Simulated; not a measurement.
# CH4, r2SCAN: a self-consistent calculation at fixed positions

Program: an electronic-structure code (development build), plane waves with its own PAW datasets. The system is an isolated atom, molecule or cluster in a periodic box.

## Input

Lengths are in Å, energies in eV and positions fractional. Keys for the starting density, mixing and convergence are left out.

```yaml
crystal:
  lattice:
    - [12.087184, 0.0, 0.0]
    - [0.0, 11.895097, 0.0]
    - [0.0, 0.0, 11.864157]
  atoms:
    - { symbol: C, position: [0.489837821, 0.485290531, 0.479510002] }
    - { symbol: H, position: [0.487261181, 0.463119974, 0.5655191] }
    - { symbol: H, position: [0.426464042, 0.433350787, 0.4344809] }
    - { symbol: H, position: [0.48231555, 0.566649213, 0.459934405] }
    - { symbol: H, position: [0.573535958, 0.448773016, 0.44467277] }
kpoints:
  mp_grid: { grid: [1, 1, 1], shift: [0.0, 0.0, 0.0] }
magnetization:
  spin_polarized: false
scf:
  occupations: { method: fermi_dirac }
  lower_state_search: "off"
hamiltonian:
  pseudopotentials: { kind: paw }
  xc: r2scan
basis:
  ecutwfc: 500
```

## Result

- Free energy: -316.3620 eV per cell, -63.2724 eV per atom (its zero depends on the PAW datasets)
- Energy extrapolated to zero smearing: -316.3620 eV per cell
- Valence electrons: 8
- k-points at the start of the run: 1
- Spin: not polarised

Electrons near each atom are the smooth valence density's integral over a sphere (radii in Å: C 1.06, H 0.66). The spheres may overlap, only waves up to 11 Å⁻¹ are summed, and the values aren't ionic charges.

| Atom | Electrons |
|---|---|
| C 1 | 4.63 |
| H 2 | 0.92 |
| H 3 | 0.84 |
| H 4 | 1.00 |
| H 5 | 0.78 |

Long-wave Fourier components of the smooth valence density, as its integral over the cell times exp(-iG·r), in electrons:

| h k l | d, Å | Re | Im |
|---|---|---|---|
| 1 0 0 | 12.087 | -7.55 | -0.43 |
| 0 1 0 | 11.895 | -7.51 | -0.89 |
| 0 0 1 | 11.864 | -7.48 | -1.07 |
| 1 1 0 | 8.478 | 7.05 | 1.19 |
| 1 -1 0 | 8.478 | 7.13 | -0.40 |
| 1 0 1 | 8.467 | 7.01 | 1.36 |
| 1 0 -1 | 8.467 | 7.11 | -0.57 |
| 0 1 1 | 8.400 | 6.90 | 1.78 |
| 0 1 -1 | 8.400 | 7.15 | -0.18 |
| 1 1 1 | 6.898 | -6.47 | -1.97 |
| 1 1 -1 | 6.898 | -6.75 | -0.20 |
| 1 -1 1 | 6.898 | -6.73 | -0.54 |
| 1 -1 -1 | 6.898 | -6.61 | 1.26 |
| 2 0 0 | 6.044 | 6.34 | 0.78 |

This state isn't known to be the ground state.
